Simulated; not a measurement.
# Ir2Ba, PBE: a self-consistent calculation at fixed positions

Program: an electronic-structure code (development build), plane waves with its own PAW datasets. The cell is a known structure type with other elements put in, at an estimated volume. It was generated, and needn't be a real material.

## Input

Lengths are in Å, energies in eV and positions fractional. Keys for the starting density, mixing and convergence are left out.

```yaml
crystal:
  lattice:
    - [2.00497, 3.472705, 0.0]
    - [-2.00497, 3.472705, 0.0]
    - [0.0, 0.0, 5.281191]
  atoms:
    - { symbol: Ir, position: [0.3333, 0.3334, 0.432] }
    - { symbol: Ir, position: [0.6667, 0.6666, 0.568] }
    - { symbol: Ba, position: [0.0, 0.0, 0.0] }
kpoints:
  mp_grid: { grid: [5, 5, 4], shift: [0.0, 0.0, 0.0] }
magnetization:
  spin_polarized: false
scf:
  occupations: { method: fermi_dirac }
  lower_state_search: "off"
hamiltonian:
  pseudopotentials: { kind: paw }
  xc: pbe
basis:
  ecutwfc: 420
```

## Result

- Free energy: -29819.6492 eV per cell, -9939.8831 eV per atom (its zero depends on the PAW datasets)
- Energy extrapolated to zero smearing: -29819.5614 eV per cell
- Valence electrons: 44
- k-points at the start of the run: 33
- Spin: not polarised

Electrons near each atom are the smooth valence density's integral over a sphere (radii in Å: Ir 1.40, Ba 1.40). The spheres may overlap, only waves up to 11 Å⁻¹ are summed, and the values aren't ionic charges.

| Atom | Electrons |
|---|---|
| Ir 1 | 16.15 |
| Ir 2 | 16.15 |
| Ba 3 | 7.44 |

Long-wave Fourier components of the smooth valence density, as its integral over the cell times exp(-iG·r), in electrons:

| h k l | d, Å | Re | Im |
|---|---|---|---|
| 0 0 1 | 5.281 | -19.0 | 0.00 |
| 0 1 0 | 3.473 | -6.94 | 0.00 |
| 1 1 0 | 3.473 | -6.92 | 0.00 |
| 1 0 0 | 3.473 | -6.92 | 0.00 |
| 0 1 1 | 2.902 | 5.02 | 0.00 |
| 0 1 -1 | 2.902 | 18.8 | 0.00 |
| 1 0 1 | 2.902 | 5.01 | 0.00 |
| 1 0 -1 | 2.902 | 18.8 | 0.00 |
| 1 1 1 | 2.902 | 18.8 | 0.00 |
| 1 1 -1 | 2.902 | 5.01 | 0.00 |
| 0 0 2 | 2.641 | 13.7 | 0.00 |
| 0 1 2 | 2.102 | 5.14 | 0.00 |
| 0 1 -2 | 2.102 | -10.7 | 0.00 |
| 1 0 2 | 2.102 | 5.15 | 0.00 |

This state isn't known to be the ground state.
